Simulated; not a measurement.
# Fe2Mo4Se8, a composed functional +U: a self-consistent calculation at fixed positions

Program: an electronic-structure code (development build), plane waves with its own PAW datasets. The cell is a slab in vacuum. It was generated, and needn't be a real material.

## Input

Lengths are in Å, energies in eV and positions fractional. Keys for the starting density, mixing and convergence are left out.

```yaml
crystal:
  lattice:
    - [7.559265, 0.0, 0.0]
    - [3.803804, 6.541001, 0.0]
    - [0.0, 0.0, 21.75969122]
  atoms:
    - { symbol: Fe, position: [0.150429, 0.133143, 0.50729929] }
    - { symbol: Fe, position: [0.488261, 0.491425, 0.5770762] }
    - { symbol: Mo, position: [0.643743, 0.6604, 0.39063054] }
    - { symbol: Mo, position: [0.87794, 0.807094, 0.53903998] }
    - { symbol: Mo, position: [0.674003, 0.114017, 0.40618783] }
    - { symbol: Mo, position: [0.219884, 0.637183, 0.40065688] }
    - { symbol: Se, position: [0.678991, 0.659984, 0.60936946] }
    - { symbol: Se, position: [0.184254, 0.144327, 0.60616935] }
    - { symbol: Se, position: [0.733256, 0.120682, 0.60586392] }
    - { symbol: Se, position: [0.508205, 0.990679, 0.45794079] }
    - { symbol: Se, position: [0.477856, 0.4637, 0.46154107] }
    - { symbol: Se, position: [0.009276, 0.967143, 0.46400774] }
    - { symbol: Se, position: [0.142117, 0.685913, 0.60344032] }
    - { symbol: Se, position: [0.024694, 0.52958, 0.45644078] }
kpoints:
  mp_grid: { grid: [3, 3, 1], shift: [0.5, 0.5, 0.0] }
magnetization:
  spin_polarized: false
scf:
  occupations: { method: gaussian, width: 0.2916 }
  lower_state_search: "off"
hamiltonian:
  pseudopotentials: { kind: paw }
  xc: { exchange: { b88: 0.78, rpbe: 0.22 }, correlation: pbesol }
  hubbard:
    projectors: all-electron-ortho-atomic
    sites: [{ species: Fe, l: d, u_eff: 5.95 }]
efield:
  axis: 3
  dipole_correction: true
  amplitude: 0.033
basis:
  ecutwfc: 420
```

## Result

- Free energy: -72757.1810 eV per cell, -5196.9415 eV per atom (its zero depends on the PAW datasets)
- Energy extrapolated to zero smearing: -72756.7587 eV per cell
- Valence electrons: 216
- k-points at the start of the run: 5
- Spin: not polarised

Electrons near each atom are the smooth valence density's integral over a sphere (radii in Å: Fe 1.40, Mo 1.40, Se 1.40). The spheres may overlap, only waves up to 11 Å⁻¹ are summed, and the values aren't ionic charges.

| Atom | Electrons |
|---|---|
| Fe 1 | 15.66 |
| Fe 2 | 15.37 |
| Mo 3 | 12.23 |
| Mo 4 | 12.73 |
| Mo 5 | 12.68 |
| Mo 6 | 12.84 |
| Se 7 | 14.81 |
| Se 8 | 14.89 |
| Se 9 | 14.88 |
| Se 10 | 15.30 |
| Se 11 | 15.40 |
| Se 12 | 15.36 |
| Se 13 | 15.22 |
| Se 14 | 15.18 |

Eigenvalues of the Hubbard occupation matrices (for one spin):

- Fe 1 3d: 0.13 0.32 0.95 0.97 0.98
- Fe 2 3d: 0.13 0.28 0.95 0.98 0.98

Long-wave Fourier components of the smooth valence density, as its integral over the cell times exp(-iG·r), in electrons:

| h k l | d, Å | Re | Im |
|---|---|---|---|
| 0 0 1 | 21.760 | -188 | 10.5 |
| 0 0 2 | 10.880 | 116 | -13.0 |
| 0 0 3 | 7.253 | -32.2 | 3.42 |
| 1 1 0 | 6.556 | 13.7 | 19.6 |
| 0 1 0 | 6.541 | 0.64 | 18.5 |
| 1 0 0 | 6.535 | -1.04 | 2.31 |
| 1 1 1 | 6.277 | -5.53 | -14.4 |
| 1 1 -1 | 6.277 | -17.3 | -21.3 |
| 0 1 1 | 6.264 | 1.39 | -12.1 |
| 0 1 -1 | 6.264 | -6.11 | -16.6 |
| 1 0 1 | 6.258 | -0.51 | 6.89 |
| 1 0 -1 | 6.258 | -1.95 | -6.18 |
| 1 1 2 | 5.615 | -4.67 | 6.19 |
| 1 1 -2 | 5.615 | 15.0 | 18.8 |

This state isn't known to be the ground state.
